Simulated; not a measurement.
# Si4Tm2, r2SCAN: a self-consistent calculation at fixed positions

Program: an electronic-structure code (development build), plane waves with its own PAW datasets. The cell matches entry 1541214 of the Crystallography Open Database, at 1.014 times its volume per atom.

## Input

Lengths are in Å, energies in eV and positions fractional. Keys for the starting density, mixing and convergence are left out.

```yaml
crystal:
  lattice:
    - [3.77807885, 0.0, 0.0]
    - [-1.88903942, 3.27191676, 0.0]
    - [0.0, 0.0, 8.17913878]
  atoms:
    - { symbol: Si, position: [0.3333, 0.6667, 0.25], spin: 0.0 }
    - { symbol: Si, position: [0.3333, 0.6667, 0.75], spin: 0.0 }
    - { symbol: Si, position: [0.6666, 0.3333, 0.25], spin: 0.0 }
    - { symbol: Si, position: [0.6666, 0.3333, 0.75], spin: 0.0 }
    - { symbol: Tm, position: [0.0, 0.0, 0.0], spin: 2.0 }
    - { symbol: Tm, position: [0.0, 0.0, 0.5], spin: 2.0 }
kpoints:
  mp_grid: { grid: [6, 6, 3], shift: [0.0, 0.0, 0.0] }
magnetization:
  spin_polarized: true
scf:
  occupations: { method: fermi_dirac }
hamiltonian:
  pseudopotentials: { kind: paw }
  xc: r2scan
basis:
  ecutwfc: 500
```

## Result

- Free energy: -28404.4824 eV per cell, -4734.0804 eV per atom (its zero depends on the PAW datasets)
- Energy extrapolated to zero smearing: -28404.3989 eV per cell
- Valence electrons: 62
- k-points at the start of the run: 56 (the crystal's symmetry wasn't imposed)
- Spin: collinear
- Total spin moment of the cell: about 3.0 μB

Electrons near each atom are the smooth valence density's integral over a sphere (radii in Å: Si 1.40, Tm 1.40). The spheres may overlap, only waves up to 11 Å⁻¹ are summed, and the values aren't ionic charges. The spin moments are the program's own, from other spheres that don't overlap.

| Atom | Electrons | Spin moment, μB |
|---|---|---|
| Si 1 | 4.07 | -0.01 |
| Si 2 | 4.07 | -0.01 |
| Si 3 | 4.07 | -0.01 |
| Si 4 | 4.07 | -0.01 |
| Tm 5 | 21.00 | 1.53 |
| Tm 6 | 21.00 | 1.53 |

Long-wave Fourier components of the smooth valence density, as its integral over the cell times exp(-iG·r), in electrons:

| h k l | d, Å | Re | Im |
|---|---|---|---|
| 0 0 2 | 4.090 | 28.3 | 0.00 |
| 0 1 0 | 3.272 | 30.2 | 0.00 |
| 1 0 0 | 3.272 | 30.2 | 0.00 |
| 1 -1 0 | 3.272 | 30.2 | 0.00 |
| 0 1 2 | 2.555 | 29.5 | 0.00 |
| 0 1 -2 | 2.555 | 29.5 | 0.00 |
| 1 0 2 | 2.555 | 29.5 | 0.00 |
| 1 0 -2 | 2.555 | 29.5 | 0.00 |
| 1 -1 2 | 2.555 | 29.5 | 0.00 |
| 1 -1 -2 | 2.555 | 29.5 | 0.00 |
| 0 0 4 | 2.045 | 23.8 | 0.00 |
| 1 1 0 | 1.889 | 21.5 | 0.00 |
| 1 -2 0 | 1.889 | 21.5 | 0.00 |
| 2 -1 0 | 1.889 | 21.5 | 0.00 |

This state isn't known to be the ground state. An open f shell has many self-consistent states, and a run often ends in a higher one.
